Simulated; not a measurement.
# BiF, r2SCAN: a self-consistent calculation at fixed positions

Program: an electronic-structure code (development build), plane waves with its own PAW datasets. The system is an isolated atom, molecule or cluster in a periodic box.

## Input

Lengths are in Å, energies in eV and positions fractional. Keys for the starting density, mixing and convergence are left out.

```yaml
crystal:
  lattice:
    - [9.762342, 0.0, 0.0]
    - [0.0, 9.762342, 0.0]
    - [0.0, 0.0, 9.762342]
  atoms:
    - { symbol: Bi, position: [0.5, 0.5, 0.386420586], spin: 1.0 }
    - { symbol: F, position: [0.5, 0.5, 0.613579414] }
kpoints:
  mp_grid: { grid: [1, 1, 1], shift: [0.0, 0.0, 0.0] }
magnetization:
  spin_polarized: true
scf:
  occupations: { method: fermi_dirac }
hamiltonian:
  pseudopotentials: { kind: paw }
  xc: r2scan
basis:
  ecutwfc: 500
total_charge: -1
```

## Result

- Free energy: -13220.9948 eV per cell, -6610.4974 eV per atom (its zero depends on the PAW datasets)
- Energy extrapolated to zero smearing: -13220.9792 eV per cell
- Valence electrons: 23
- k-points at the start of the run: 1 (the crystal's symmetry wasn't imposed)
- Spin: collinear
- Total spin moment of the cell: about 1.0 μB

Electrons near each atom are the smooth valence density's integral over a sphere (radii in Å: Bi 1.40, F 0.96). The spheres may overlap, only waves up to 11 Å⁻¹ are summed, and the values aren't ionic charges. The spin moments are the program's own, from other spheres that don't overlap.

| Atom | Electrons | Spin moment, μB |
|---|---|---|
| Bi 1 | 12.73 | 0.10 |
| F 2 | 6.66 | 0.03 |

Long-wave Fourier components of the smooth valence density, as its integral over the cell times exp(-iG·r), in electrons:

| h k l | d, Å | Re | Im |
|---|---|---|---|
| 0 0 1 | 9.762 | -16.2 | -4.77 |
| 0 1 0 | 9.762 | -21.4 | 0.00 |
| 1 0 0 | 9.762 | -21.4 | 0.00 |
| 0 1 1 | 6.903 | 15.2 | 4.09 |
| 0 1 -1 | 6.903 | 15.2 | -4.09 |
| 1 0 1 | 6.903 | 15.2 | 4.09 |
| 1 0 -1 | 6.903 | 15.2 | -4.09 |
| 1 1 0 | 6.903 | 20.2 | 0.00 |
| 1 -1 0 | 6.903 | 19.8 | 0.00 |
| 1 1 1 | 5.636 | -14.4 | -3.66 |
| 1 1 -1 | 5.636 | -14.4 | 3.66 |
| 1 -1 1 | 5.636 | -14.2 | -3.43 |
| 1 -1 -1 | 5.636 | -14.2 | 3.43 |
| 0 0 2 | 4.881 | 2.33 | 5.13 |

This state isn't known to be the ground state.
